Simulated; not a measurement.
# Ir6P6Pb3, r2SCAN: a self-consistent calculation at fixed positions

Program: an electronic-structure code (development build), plane waves with its own PAW datasets. The cell is a known structure type with other elements put in, at an estimated volume. It was generated, and needn't be a real material.

## Input

Lengths are in Å, energies in eV and positions fractional. Keys for the starting density, mixing and convergence are left out.

```yaml
crystal:
  lattice:
    - [6.713584, 0.0, 0.0]
    - [-3.356792, 5.814137, 0.0]
    - [0.0, 0.0, 7.141182]
  atoms:
    - { symbol: Ir, position: [0.135, 0.0, 0.1667] }
    - { symbol: Ir, position: [0.0, 0.135, 0.83337] }
    - { symbol: Ir, position: [0.865, 0.865, 0.50003] }
    - { symbol: Ir, position: [0.5198, 0.0, 0.6667] }
    - { symbol: Ir, position: [0.0, 0.5198, 0.33337] }
    - { symbol: Ir, position: [0.4802, 0.4802, 3.0e-05] }
    - { symbol: P, position: [0.2279, 0.8875, 0.4581] }
    - { symbol: P, position: [0.1125, 0.3404, 0.12477] }
    - { symbol: P, position: [0.6596, 0.7721, 0.79143] }
    - { symbol: P, position: [0.8875, 0.2279, 0.5419] }
    - { symbol: P, position: [0.3404, 0.1125, 0.87523] }
    - { symbol: P, position: [0.7721, 0.6596, 0.20857] }
    - { symbol: Pb, position: [0.6034, 0.0, 0.1667] }
    - { symbol: Pb, position: [0.0, 0.6034, 0.83337] }
    - { symbol: Pb, position: [0.3966, 0.3966, 0.50003] }
kpoints:
  mp_grid: { grid: [3, 3, 3], shift: [0.0, 0.0, 0.5] }
magnetization:
  spin_polarized: false
scf:
  occupations: { method: fermi_dirac }
  lower_state_search: "off"
hamiltonian:
  pseudopotentials: { kind: paw }
  xc: r2scan
basis:
  ecutwfc: 500
```

## Result

- Free energy: -112015.0665 eV per cell, -7467.6711 eV per atom (its zero depends on the PAW datasets)
- Energy extrapolated to zero smearing: -112014.9995 eV per cell
- Valence electrons: 174
- k-points at the start of the run: 8
- Spin: not polarised

Electrons near each atom are the smooth valence density's integral over a sphere (radii in Å: Ir 1.40, P 1.39, Pb 1.40). The spheres may overlap, only waves up to 11 Å⁻¹ are summed, and the values aren't ionic charges.

| Atom | Electrons |
|---|---|
| Ir 1 | 16.22 |
| Ir 2 | 16.22 |
| Ir 3 | 16.22 |
| Ir 4 | 16.34 |
| Ir 5 | 16.34 |
| Ir 6 | 16.34 |
| P 7 | 5.17 |
| P 8 | 5.17 |
| P 9 | 5.17 |
| P 10 | 5.17 |
| P 11 | 5.17 |
| P 12 | 5.17 |
| Pb 13 | 11.89 |
| Pb 14 | 11.89 |
| Pb 15 | 11.89 |

Long-wave Fourier components of the smooth valence density, as its integral over the cell times exp(-iG·r), in electrons:

| h k l | d, Å | Re | Im |
|---|---|---|---|
| 1 0 0 | 5.814 | 15.5 | 0.00 |
| 1 -1 0 | 5.814 | 15.5 | 0.00 |
| 0 1 0 | 5.814 | 15.5 | 0.00 |
| 1 0 1 | 4.509 | -9.50 | -16.5 |
| 1 0 -1 | 4.509 | 0.76 | -1.32 |
| 0 1 1 | 4.509 | 0.76 | -1.32 |
| 0 1 -1 | 4.509 | -9.49 | -16.5 |
| 1 -1 1 | 4.509 | -1.53 | 0.00 |
| 1 -1 -1 | 4.509 | 19.0 | 0.00 |
| 2 -1 0 | 3.357 | -13.6 | -11.8 |
| 1 1 0 | 3.357 | -13.6 | 11.8 |
| 1 -2 0 | 3.357 | -13.6 | 11.8 |
| 0 1 2 | 3.043 | -17.0 | -29.4 |
| 0 1 -2 | 3.043 | -16.2 | 28.0 |

This state isn't known to be the ground state.
